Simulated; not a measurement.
# GdGa, PBEsol: a self-consistent calculation at fixed positions

Program: an electronic-structure code (development build), plane waves with its own PAW datasets. The cell is a known structure type with other elements put in, at an estimated volume. It was generated, and needn't be a real material.

## Input

Lengths are in Å, energies in eV and positions fractional. Keys for the starting density, mixing and convergence are left out.

```yaml
crystal:
  lattice:
    - [0.0, 2.712027, 2.712027]
    - [2.712027, 0.0, 2.712027]
    - [2.712027, 2.712027, 0.0]
  atoms:
    - { symbol: Gd, position: [0.0, 0.0, 0.0] }
    - { symbol: Ga, position: [0.5, 0.5, 0.5] }
kpoints:
  mp_grid: { grid: [6, 6, 6], shift: [0.0, 0.0, 0.0] }
magnetization:
  spin_polarized: false
scf:
  occupations: { method: fermi_dirac }
  lower_state_search: "off"
hamiltonian:
  pseudopotentials: { kind: paw }
  xc: pbesol
basis:
  ecutwfc: 420
```

## Result

- Free energy: -12964.0388 eV per cell, -6482.0194 eV per atom (its zero depends on the PAW datasets)
- Energy extrapolated to zero smearing: -12963.6522 eV per cell
- Valence electrons: 31
- k-points at the start of the run: 16
- Spin: not polarised

Electrons near each atom are the smooth valence density's integral over a sphere (radii in Å: Gd 1.40, Ga 1.40). The spheres may overlap, only waves up to 11 Å⁻¹ are summed, and the values aren't ionic charges.

| Atom | Electrons |
|---|---|
| Gd 1 | 16.17 |
| Ga 2 | 12.36 |

Long-wave Fourier components of the smooth valence density, as its integral over the cell times exp(-iG·r), in electrons:

| h k l | d, Å | Re | Im |
|---|---|---|---|
| 0 0 1 | 3.132 | 1.59 | 0.00 |
| 0 1 0 | 3.132 | 1.59 | 0.00 |
| 1 0 0 | 3.132 | 1.59 | 0.00 |
| 1 1 1 | 3.132 | 1.59 | 0.00 |
| 0 1 1 | 2.712 | 18.1 | 0.00 |
| 1 0 1 | 2.712 | 18.1 | 0.00 |
| 1 1 0 | 2.712 | 18.1 | 0.00 |
| 0 1 -1 | 1.918 | 12.8 | 0.00 |
| 1 0 -1 | 1.918 | 12.8 | 0.00 |
| 1 1 2 | 1.918 | 12.8 | 0.00 |
| 1 2 1 | 1.918 | 12.8 | 0.00 |
| 1 -1 0 | 1.918 | 12.8 | 0.00 |
| 2 1 1 | 1.918 | 12.8 | 0.00 |
| 0 1 2 | 1.635 | -1.29 | 0.00 |

This state isn't known to be the ground state.
